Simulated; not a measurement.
# La2NiO4, a composed functional: a self-consistent calculation at fixed positions

Program: an electronic-structure code (development build), plane waves with its own PAW datasets. The cell matches entry 2002192 of the Crystallography Open Database, at 0.994 times its volume per atom.

## Input

Lengths are in Å, energies in eV and positions fractional. Keys for the starting density, mixing and convergence are left out.

```yaml
crystal:
  lattice:
    - [-1.93071956, 1.93071956, 6.31064346]
    - [1.93071956, -1.93071956, 6.31064346]
    - [1.93071956, 1.93071956, -6.31064346]
  atoms:
    - { symbol: La, position: [0.3614, 0.3614, 0.0] }
    - { symbol: La, position: [0.6386, 0.6386, 0.0] }
    - { symbol: Ni, position: [0.0, 0.0, 0.0] }
    - { symbol: O, position: [0.5, 0.0, 0.5] }
    - { symbol: O, position: [0.0, 0.5, 0.5] }
    - { symbol: O, position: [0.177, 0.177, 0.0] }
    - { symbol: O, position: [0.823, 0.823, 0.0] }
kpoints:
  mp_grid: { grid: [5, 5, 7], shift: [0.0, 0.0, 0.0] }
magnetization:
  spin_polarized: false
scf:
  occupations: { method: fermi_dirac }
  lower_state_search: "off"
hamiltonian:
  pseudopotentials: { kind: paw }
  xc: { exchange: { rpw86: 0.18, slater: 0.82 }, correlation: vwn5 }
basis:
  ecutwfc: 420
```

## Result

- Free energy: -20304.3634 eV per cell, -2900.6233 eV per atom (its zero depends on the PAW datasets)
- Energy extrapolated to zero smearing: -20304.3219 eV per cell
- Valence electrons: 64
- k-points at the start of the run: 54
- Spin: not polarised

Electrons near each atom are the smooth valence density's integral over a sphere (radii in Å: La 1.40, Ni 1.38, O 0.95). The spheres may overlap, only waves up to 11 Å⁻¹ are summed, and the values aren't ionic charges.

| Atom | Electrons |
|---|---|
| La 1 | 8.22 |
| La 2 | 8.22 |
| Ni 3 | 18.34 |
| O 4 | 5.71 |
| O 5 | 5.71 |
| O 6 | 5.61 |
| O 7 | 5.61 |

Long-wave Fourier components of the smooth valence density, as its integral over the cell times exp(-iG·r), in electrons:

| h k l | d, Å | Re | Im |
|---|---|---|---|
| 1 1 -1 | 6.311 | 18.3 | 0.00 |
| 0 1 0 | 3.692 | 12.2 | 0.00 |
| 0 1 -1 | 3.692 | 12.2 | 0.00 |
| 1 0 0 | 3.692 | 12.2 | 0.00 |
| 1 0 -1 | 3.692 | 12.2 | 0.00 |
| 2 2 -2 | 3.155 | 12.5 | 0.00 |
| 1 2 -1 | 2.845 | 11.0 | 0.00 |
| 1 2 -2 | 2.845 | 11.0 | 0.00 |
| 2 1 -2 | 2.845 | 11.0 | 0.00 |
| 2 1 -1 | 2.845 | 11.0 | 0.00 |
| 0 0 1 | 2.730 | 19.8 | 0.00 |
| 1 -1 0 | 2.730 | 19.8 | 0.00 |
| 0 2 -1 | 2.506 | -1.33 | 0.00 |
| 1 1 0 | 2.506 | -1.33 | 0.00 |

This state isn't known to be the ground state.
